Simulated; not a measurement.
# C2N2K2RuBeH3, BLYP: a self-consistent calculation at fixed positions

Program: an electronic-structure code (development build), plane waves with its own PAW datasets. The cell is a stack of two films. It was generated, and needn't be a real material.

## Input

Lengths are in Å, energies in eV and positions fractional. Keys for the starting density, mixing and convergence are left out.

```yaml
crystal:
  lattice:
    - [3.495559, 0.012966, -0.069056]
    - [-0.093905, 3.423162, -0.019803]
    - [-0.25516, -0.081696, 12.614858]
  atoms:
    - { symbol: C, position: [0.375526, 0.132919, 0.079786] }
    - { symbol: C, position: [0.42605, 0.091788, 0.441128] }
    - { symbol: "N", position: [0.577745, 0.963898, 0.126379] }
    - { symbol: "N", position: [0.658888, 0.934559, 0.497508] }
    - { symbol: K, position: [0.965516, 0.475327, 0.291207] }
    - { symbol: K, position: [0.054672, 0.420247, 0.644125] }
    - { symbol: Ru, position: [0.280568, 0.85944, 0.912012] }
    - { symbol: Be, position: [0.798456, 0.400602, 0.814735] }
    - { symbol: H, position: [0.810587, 0.918181, 0.814827] }
    - { symbol: H, position: [0.761848, 0.359698, 0.918143] }
    - { symbol: H, position: [0.269455, 0.394441, 0.812043] }
kpoints:
  mp_grid: { grid: [5, 5, 2], shift: [0.0, 0.0, 0.0] }
magnetization:
  spin_polarized: false
scf:
  occupations: { method: fermi_dirac }
  lower_state_search: "off"
hamiltonian:
  pseudopotentials: { kind: paw }
  xc: blyp
basis:
  ecutwfc: 420
```

## Result

- Free energy: -10389.6856 eV per cell, -944.5169 eV per atom (its zero depends on the PAW datasets)
- Energy extrapolated to zero smearing: -10389.6118 eV per cell
- Valence electrons: 57
- k-points at the start of the run: 26
- Spin: not polarised

Electrons near each atom are the smooth valence density's integral over a sphere (radii in Å: C 1.06, N 1.02, K 1.40, Ru 1.40, Be 1.31, H 0.66). The spheres may overlap, only waves up to 11 Å⁻¹ are summed, and the values aren't ionic charges.

| Atom | Electrons |
|---|---|
| C 1 | 4.90 |
| C 2 | 4.42 |
| N 3 | 5.51 |
| N 4 | 5.24 |
| K 5 | 7.84 |
| K 6 | 7.95 |
| Ru 7 | 14.77 |
| Be 8 | 2.36 |
| H 9 | 0.65 |
| H 10 | 0.69 |
| H 11 | 0.67 |

Long-wave Fourier components of the smooth valence density, as its integral over the cell times exp(-iG·r), in electrons:

| h k l | d, Å | Re | Im |
|---|---|---|---|
| 0 0 1 | 12.607 | 6.42 | 3.73 |
| 0 0 2 | 6.303 | 5.22 | 7.13 |
| 0 0 3 | 4.202 | -1.76 | 10.2 |
| 1 0 0 | 3.493 | -0.14 | -8.04 |
| 0 1 0 | 3.423 | 6.26 | 2.50 |
| 1 0 -1 | 3.401 | -13.0 | -11.8 |
| 1 0 1 | 3.331 | 1.28 | -7.11 |
| 0 1 -1 | 3.314 | 11.1 | 6.74 |
| 0 1 1 | 3.293 | 4.92 | 6.81 |
| 0 0 4 | 3.152 | -9.33 | 5.01 |
| 1 0 -2 | 3.108 | -17.3 | -3.10 |
| 0 1 -2 | 3.024 | 21.2 | 0.64 |
| 1 0 2 | 3.004 | -4.19 | -4.16 |
| 0 1 2 | 2.992 | 5.71 | 7.40 |

This state isn't known to be the ground state.
